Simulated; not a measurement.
# Rb4Mn2Na2O8, r2SCAN: a self-consistent calculation at fixed positions

Program: an electronic-structure code (development build), plane waves with its own PAW datasets. The cell is strained, with displaced atoms. It was generated, and needn't be a real material.

## Input

Lengths are in Å, energies in eV and positions fractional. Keys for the starting density, mixing and convergence are left out.

```yaml
crystal:
  lattice:
    - [5.926681, -0.011426, -0.004887]
    - [-0.01157, 6.012101, -0.022055]
    - [-0.315525, -0.028694, 7.972533]
  atoms:
    - { symbol: Rb, position: [0.300238, 0.254458, 0.51878] }
    - { symbol: Rb, position: [0.687935, 0.743838, 0.508912] }
    - { symbol: Rb, position: [0.851125, 0.241246, 0.823286] }
    - { symbol: Rb, position: [0.151375, 0.743331, 0.185546] }
    - { symbol: Mn, position: [0.792576, 0.237787, 0.252621] }
    - { symbol: Mn, position: [0.21616, 0.767734, 0.742021] }
    - { symbol: Na, position: [0.357539, 0.233755, 0.025444] }
    - { symbol: Na, position: [0.626376, 0.752293, 0.962846] }
    - { symbol: O, position: [0.806939, 0.25093, 0.464459] }
    - { symbol: O, position: [0.223467, 0.734835, 0.520341] }
    - { symbol: O, position: [0.05445, 0.262871, 0.182791] }
    - { symbol: O, position: [0.945597, 0.751114, 0.818395] }
    - { symbol: O, position: [0.635216, 0.026462, 0.1814] }
    - { symbol: O, position: [0.35711, 0.540458, 0.819904] }
    - { symbol: O, position: [0.352464, 0.966722, 0.822328] }
    - { symbol: O, position: [0.645247, 0.480952, 0.180377] }
kpoints:
  mp_grid: { grid: [3, 3, 3], shift: [0.5, 0.5, 0.0] }
magnetization:
  spin_polarized: false
scf:
  occupations: { method: methfessel_paxton, width: 0.0364 }
  lower_state_search: "off"
hamiltonian:
  pseudopotentials: { kind: paw }
  xc: r2scan
basis:
  ecutwfc: 500
```

## Result

- Free energy: -28451.9635 eV per cell, -1778.2477 eV per atom (its zero depends on the PAW datasets)
- Energy extrapolated to zero smearing: -28451.9632 eV per cell
- Valence electrons: 132
- k-points at the start of the run: 14
- Spin: not polarised

Electrons near each atom are the smooth valence density's integral over a sphere (radii in Å: Rb 1.40, Mn 1.40, Na 1.40, O 0.95). The spheres may overlap, only waves up to 11 Å⁻¹ are summed, and the values aren't ionic charges.

| Atom | Electrons |
|---|---|
| Rb 1 | 7.48 |
| Rb 2 | 7.48 |
| Rb 3 | 7.47 |
| Rb 4 | 7.47 |
| Mn 5 | 17.19 |
| Mn 6 | 17.39 |
| Na 7 | 8.41 |
| Na 8 | 8.46 |
| O 9 | 5.68 |
| O 10 | 5.64 |
| O 11 | 5.71 |
| O 12 | 5.67 |
| O 13 | 5.72 |
| O 14 | 5.68 |
| O 15 | 5.86 |
| O 16 | 5.61 |

Long-wave Fourier components of the smooth valence density, as its integral over the cell times exp(-iG·r), in electrons:

| h k l | d, Å | Re | Im |
|---|---|---|---|
| 0 0 1 | 7.972 | 9.84 | 1.07 |
| 0 1 0 | 6.012 | 1.91 | 1.11 |
| 1 0 0 | 5.922 | -1.53 | -1.47 |
| 1 0 -1 | 4.848 | -34.3 | 1.95 |
| 0 1 -1 | 4.817 | 33.4 | -1.69 |
| 0 1 1 | 4.783 | -30.0 | 0.81 |
| 1 0 1 | 4.665 | 19.9 | -1.12 |
| 1 -1 0 | 4.228 | -20.6 | 2.90 |
| 1 1 0 | 4.210 | 19.7 | -3.43 |
| 0 0 2 | 3.986 | -16.3 | -0.19 |
| 1 1 -1 | 3.776 | -5.05 | -0.54 |
| 1 -1 -1 | 3.772 | -0.08 | -3.26 |
| 1 -1 1 | 3.699 | 13.8 | 0.85 |
| 1 1 1 | 3.672 | -11.8 | -0.37 |

This state isn't known to be the ground state.
